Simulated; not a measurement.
# Br8Pa2, a composed functional: a self-consistent calculation at fixed positions

Program: an electronic-structure code (development build), plane waves with its own PAW datasets. The cell is a crystal's, with a point defect. It was generated, and needn't be a real material.

## Input

Lengths are in Å, energies in eV and positions fractional. Keys for the starting density, mixing and convergence are left out.

```yaml
crystal:
  lattice:
    - [-4.502263, 4.305692, 4.028929]
    - [4.387806, -4.38478, 3.989706]
    - [4.511715, 4.394232, -4.116634]
  atoms:
    - { symbol: Br, position: [0.390303, 0.815092, 0.589135] }
    - { symbol: Br, position: [0.826975, 0.819509, 0.454741] }
    - { symbol: Br, position: [0.776755, 0.854071, 0.91047] }
    - { symbol: Br, position: [0.83503, 0.36329, 0.070291] }
    - { symbol: Br, position: [0.601584, 0.182277, 0.422756] }
    - { symbol: Br, position: [0.180843, 0.640611, 0.952688] }
    - { symbol: Pa, position: [0.262572, 0.185629, 0.015261] }
    - { symbol: Br, position: [0.222783, 0.294108, 0.551382] }
    - { symbol: Pa, position: [0.144972, 0.894791, 0.259359] }
    - { symbol: Br, position: [0.877547, 0.114753, 0.784738] }
kpoints:
  mp_grid: { grid: [3, 3, 3], shift: [0.5, 0.0, 0.0] }
magnetization:
  spin_polarized: false
scf:
  occupations: { method: fermi_dirac, width: 0.0292 }
  lower_state_search: "off"
hamiltonian:
  pseudopotentials: { kind: paw }
  xc:
    exchange: { pbe: { weight: 1.0, kappa: 0.987, mu: 0.1132 } }
    correlation: pbe
basis:
  ecutwfc: 420
```

## Result

- Free energy: -48657.6770 eV per cell, -4865.7677 eV per atom (its zero depends on the PAW datasets)
- Energy extrapolated to zero smearing: -48657.6426 eV per cell
- Valence electrons: 82
- k-points at the start of the run: 14
- Spin: not polarised

Electrons near each atom are the smooth valence density's integral over a sphere (radii in Å: Br 1.40, Pa 1.40). The spheres may overlap, only waves up to 11 Å⁻¹ are summed, and the values aren't ionic charges.

| Atom | Electrons |
|---|---|
| Br 1 | 6.08 |
| Br 2 | 6.07 |
| Br 3 | 6.21 |
| Br 4 | 6.07 |
| Br 5 | 6.09 |
| Br 6 | 6.10 |
| Pa 7 | 9.70 |
| Br 8 | 6.05 |
| Pa 9 | 9.69 |
| Br 10 | 6.46 |

Long-wave Fourier components of the smooth valence density, as its integral over the cell times exp(-iG·r), in electrons:

| h k l | d, Å | Re | Im |
|---|---|---|---|
| 0 0 1 | 6.225 | 4.86 | -2.52 |
| 1 -1 0 | 6.214 | 3.64 | -3.74 |
| 1 0 -1 | 6.041 | 14.8 | -0.81 |
| 0 1 -1 | 5.954 | -5.52 | -2.63 |
| 0 1 0 | 5.872 | 17.0 | -2.23 |
| 1 0 0 | 5.837 | 10.0 | -8.65 |
| 1 -1 -1 | 4.448 | 17.9 | -3.80 |
| 1 -1 1 | 4.349 | -16.5 | 0.94 |
| 1 1 -1 | 4.008 | 1.20 | 0.39 |
| 1 0 -2 | 3.602 | 4.12 | -5.12 |
| 2 -1 -1 | 3.572 | -6.12 | -4.85 |
| 0 1 -2 | 3.557 | -0.55 | -10.5 |
| 1 -2 0 | 3.526 | 7.67 | -0.17 |
| 1 -2 1 | 3.518 | -0.50 | 5.20 |

This state isn't known to be the ground state.
